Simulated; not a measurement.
# TmK3O8Al2, PBE: a self-consistent calculation at fixed positions

Program: an electronic-structure code (development build), plane waves with its own PAW datasets. The cell is a known structure type with other elements put in, at an estimated volume. It was generated, and needn't be a real material.

## Input

Lengths are in Å, energies in eV and positions fractional. Keys for the starting density, mixing and convergence are left out.

```yaml
crystal:
  lattice:
    - [2.967307, 5.139526, 0.0]
    - [-2.967307, 5.139526, 0.0]
    - [0.0, 0.0, 7.6746]
  atoms:
    - { symbol: Tm, position: [0.0, 0.0, 0.5] }
    - { symbol: K, position: [0.6667, 0.6666, 0.7033] }
    - { symbol: K, position: [0.3333, 0.3334, 0.2967] }
    - { symbol: O, position: [0.6667, 0.6666, 0.037] }
    - { symbol: O, position: [0.3333, 0.3334, 0.963] }
    - { symbol: O, position: [0.174, 0.652, 0.6712] }
    - { symbol: O, position: [0.174, 0.174, 0.6712] }
    - { symbol: O, position: [0.652, 0.174, 0.6712] }
    - { symbol: O, position: [0.826, 0.348, 0.3288] }
    - { symbol: O, position: [0.348, 0.826, 0.3288] }
    - { symbol: O, position: [0.826, 0.826, 0.3288] }
    - { symbol: Al, position: [0.6667, 0.6666, 0.2515] }
    - { symbol: Al, position: [0.3333, 0.3334, 0.7485] }
    - { symbol: K, position: [0.0, 0.0, 0.0] }
kpoints:
  mp_grid: { grid: [4, 4, 3], shift: [0.0, 0.0, 0.5] }
magnetization:
  spin_polarized: false
scf:
  occupations: { method: fermi_dirac, width: 0.0464 }
  lower_state_search: "off"
hamiltonian:
  pseudopotentials: { kind: paw }
  xc: pbe
basis:
  ecutwfc: 420
```

## Result

- Free energy: -23144.9013 eV per cell, -1653.2072 eV per atom (its zero depends on the PAW datasets)
- Energy extrapolated to zero smearing: -23144.8016 eV per cell
- Valence electrons: 104
- k-points at the start of the run: 17
- Spin: not polarised

Electrons near each atom are the smooth valence density's integral over a sphere (radii in Å: Tm 1.40, K 1.40, O 0.95, Al 1.40). The spheres may overlap, only waves up to 11 Å⁻¹ are summed, and the values aren't ionic charges.

| Atom | Electrons |
|---|---|
| Tm 1 | 21.01 |
| K 2 | 7.86 |
| K 3 | 7.86 |
| O 4 | 5.57 |
| O 5 | 5.57 |
| O 6 | 5.64 |
| O 7 | 5.64 |
| O 8 | 5.64 |
| O 9 | 5.64 |
| O 10 | 5.64 |
| O 11 | 5.64 |
| Al 12 | 5.06 |
| Al 13 | 5.06 |
| K 14 | 7.80 |

Long-wave Fourier components of the smooth valence density, as its integral over the cell times exp(-iG·r), in electrons:

| h k l | d, Å | Re | Im |
|---|---|---|---|
| 0 0 1 | 7.675 | -23.2 | 0.00 |
| 0 1 0 | 5.139 | 16.1 | 0.00 |
| 1 0 0 | 5.139 | 16.1 | 0.00 |
| 1 1 0 | 5.139 | 16.1 | 0.00 |
| 0 1 1 | 4.270 | -14.5 | 0.00 |
| 0 1 -1 | 4.270 | -19.4 | 0.00 |
| 1 0 1 | 4.270 | -14.5 | 0.00 |
| 1 0 -1 | 4.270 | -19.4 | 0.00 |
| 1 1 1 | 4.270 | -19.4 | 0.00 |
| 1 1 -1 | 4.270 | -14.5 | 0.00 |
| 0 0 2 | 3.837 | 3.91 | 0.00 |
| 0 1 2 | 3.075 | 21.1 | 0.00 |
| 0 1 -2 | 3.075 | 18.8 | 0.00 |
| 1 0 2 | 3.075 | 21.1 | 0.00 |

This state isn't known to be the ground state.
